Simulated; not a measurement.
# Ca2C2O6, a composed functional: a self-consistent calculation at fixed positions

Program: an electronic-structure code (development build), plane waves with its own PAW datasets. The cell matches entry 9014772 of the Crystallography Open Database, at 0.993 times its volume per atom.

## Input

Lengths are in Å, energies in eV and positions fractional. Keys for the starting density, mixing and convergence are left out.

```yaml
crystal:
  lattice:
    - [2.48151124, 1.43270107, 5.73763914]
    - [-2.48151124, 1.43270107, 5.73763914]
    - [0.0, -2.86540213, 5.73763914]
  atoms:
    - { symbol: Ca, position: [0.0, 0.0, 0.0] }
    - { symbol: Ca, position: [0.5, 0.5, 0.5] }
    - { symbol: C, position: [0.25, 0.25, 0.25] }
    - { symbol: C, position: [0.75, 0.75, 0.75] }
    - { symbol: O, position: [0.512, 0.988, 0.25] }
    - { symbol: O, position: [0.25, 0.512, 0.988] }
    - { symbol: O, position: [0.988, 0.25, 0.512] }
    - { symbol: O, position: [0.488, 0.012, 0.75] }
    - { symbol: O, position: [0.75, 0.488, 0.012] }
    - { symbol: O, position: [0.012, 0.75, 0.488] }
kpoints:
  mp_grid: { grid: [4, 4, 4], shift: [0.0, 0.0, 0.0] }
magnetization:
  spin_polarized: false
scf:
  occupations: { method: tetrahedron }
  lower_state_search: "off"
hamiltonian:
  pseudopotentials: { kind: paw }
  xc:
    exchange: { pbe: { weight: 1.0, kappa: 1.242, mu: 0.1034 } }
    correlation: pbe
basis:
  ecutwfc: 420
```

## Result

- Free energy: -7416.8986 eV per cell, -741.6899 eV per atom (its zero depends on the PAW datasets)
- Valence electrons: 64
- k-points at the start of the run: 13
- Spin: not polarised

Electrons near each atom are the smooth valence density's integral over a sphere (radii in Å: Ca 1.40, C 1.06, O 0.95). The spheres may overlap, only waves up to 11 Å⁻¹ are summed, and the values aren't ionic charges.

| Atom | Electrons |
|---|---|
| Ca 1 | 8.57 |
| Ca 2 | 8.57 |
| C 3 | 5.81 |
| C 4 | 5.81 |
| O 5 | 5.94 |
| O 6 | 5.94 |
| O 7 | 5.94 |
| O 8 | 5.94 |
| O 9 | 5.94 |
| O 10 | 5.94 |

Long-wave Fourier components of the smooth valence density, as its integral over the cell times exp(-iG·r), in electrons:

| h k l | d, Å | Re | Im |
|---|---|---|---|
| 1 0 1 | 3.845 | -0.16 | 0.00 |
| 0 1 1 | 3.845 | -0.16 | 0.00 |
| 1 1 0 | 3.845 | -0.16 | 0.00 |
| 1 1 2 | 3.041 | 23.1 | 0.00 |
| 2 1 1 | 3.041 | 23.1 | 0.00 |
| 1 2 1 | 3.041 | 23.1 | 0.00 |
| 2 2 2 | 2.869 | -19.2 | 0.00 |
| 1 0 -1 | 2.482 | 3.66 | 0.00 |
| 1 -1 0 | 2.482 | 3.66 | 0.00 |
| 0 1 -1 | 2.482 | 3.66 | 0.00 |
| 1 0 2 | 2.278 | 15.3 | 0.00 |
| 2 0 1 | 2.278 | -15.3 | 0.00 |
| 2 1 0 | 2.278 | 15.3 | 0.00 |
| 0 1 2 | 2.278 | -15.3 | 0.00 |

This state isn't known to be the ground state.
